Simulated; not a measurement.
# Al4Cl2, r2SCAN: a self-consistent calculation at fixed positions

Program: an electronic-structure code (development build), plane waves with its own PAW datasets. The cell is a known structure type with other elements put in, then strained and with its atoms displaced. It was generated, and needn't be a real material.

## Input

Lengths are in Å, energies in eV and positions fractional. Keys for the starting density, mixing and convergence are left out.

```yaml
crystal:
  lattice:
    - [4.941549, 0.058332, -0.005121]
    - [0.058332, 4.921119, -0.073896]
    - [-0.005121, -0.073896, 5.04099]
  atoms:
    - { symbol: Al, position: [0.195727, 0.298257, 0.268241] }
    - { symbol: Al, position: [0.761416, 0.749629, 0.274857] }
    - { symbol: Al, position: [0.256455, 0.736697, 0.781125] }
    - { symbol: Al, position: [0.752391, 0.2391, 0.745154] }
    - { symbol: Cl, position: [0.989048, 0.995097, 0.000568] }
    - { symbol: Cl, position: [0.505411, 0.49616, 0.504865] }
kpoints:
  mp_grid: { grid: [4, 4, 4], shift: [0.0, 0.5, 0.5] }
magnetization:
  spin_polarized: false
scf:
  occupations: { method: cold, width: 0.0263 }
  lower_state_search: "off"
hamiltonian:
  pseudopotentials: { kind: paw }
  xc: r2scan
basis:
  ecutwfc: 500
```

## Result

- Free energy: -4322.4733 eV per cell, -720.4122 eV per atom (its zero depends on the PAW datasets)
- Energy extrapolated to zero smearing: -4322.4733 eV per cell
- Valence electrons: 26
- k-points at the start of the run: 32
- Spin: not polarised

Electrons near each atom are the smooth valence density's integral over a sphere (radii in Å: Al 1.40, Cl 1.28). The spheres may overlap, only waves up to 11 Å⁻¹ are summed, and the values aren't ionic charges.

| Atom | Electrons |
|---|---|
| Al 1 | 2.14 |
| Al 2 | 2.19 |
| Al 3 | 2.26 |
| Al 4 | 2.28 |
| Cl 5 | 6.68 |
| Cl 6 | 6.69 |

Long-wave Fourier components of the smooth valence density, as its integral over the cell times exp(-iG·r), in electrons:

| h k l | d, Å | Re | Im |
|---|---|---|---|
| 0 0 1 | 5.039 | -0.18 | 0.16 |
| 1 0 0 | 4.941 | 0.64 | 0.65 |
| 0 1 0 | 4.918 | -0.54 | 0.12 |
| 0 1 -1 | 3.573 | 8.14 | 0.26 |
| 1 0 -1 | 3.531 | 8.00 | 0.38 |
| 1 1 0 | 3.527 | 8.03 | 0.48 |
| 1 0 1 | 3.525 | 8.05 | -0.64 |
| 0 1 1 | 3.469 | 8.05 | 0.53 |
| 1 -1 0 | 3.445 | 7.74 | 0.53 |
| 1 1 -1 | 2.921 | 0.19 | -1.19 |
| 1 -1 1 | 2.870 | -0.04 | -0.86 |
| 1 1 1 | 2.860 | 0.14 | 1.69 |
| 1 -1 -1 | 2.818 | -0.23 | 1.28 |
| 0 0 2 | 2.520 | 5.03 | -0.05 |

This state isn't known to be the ground state.
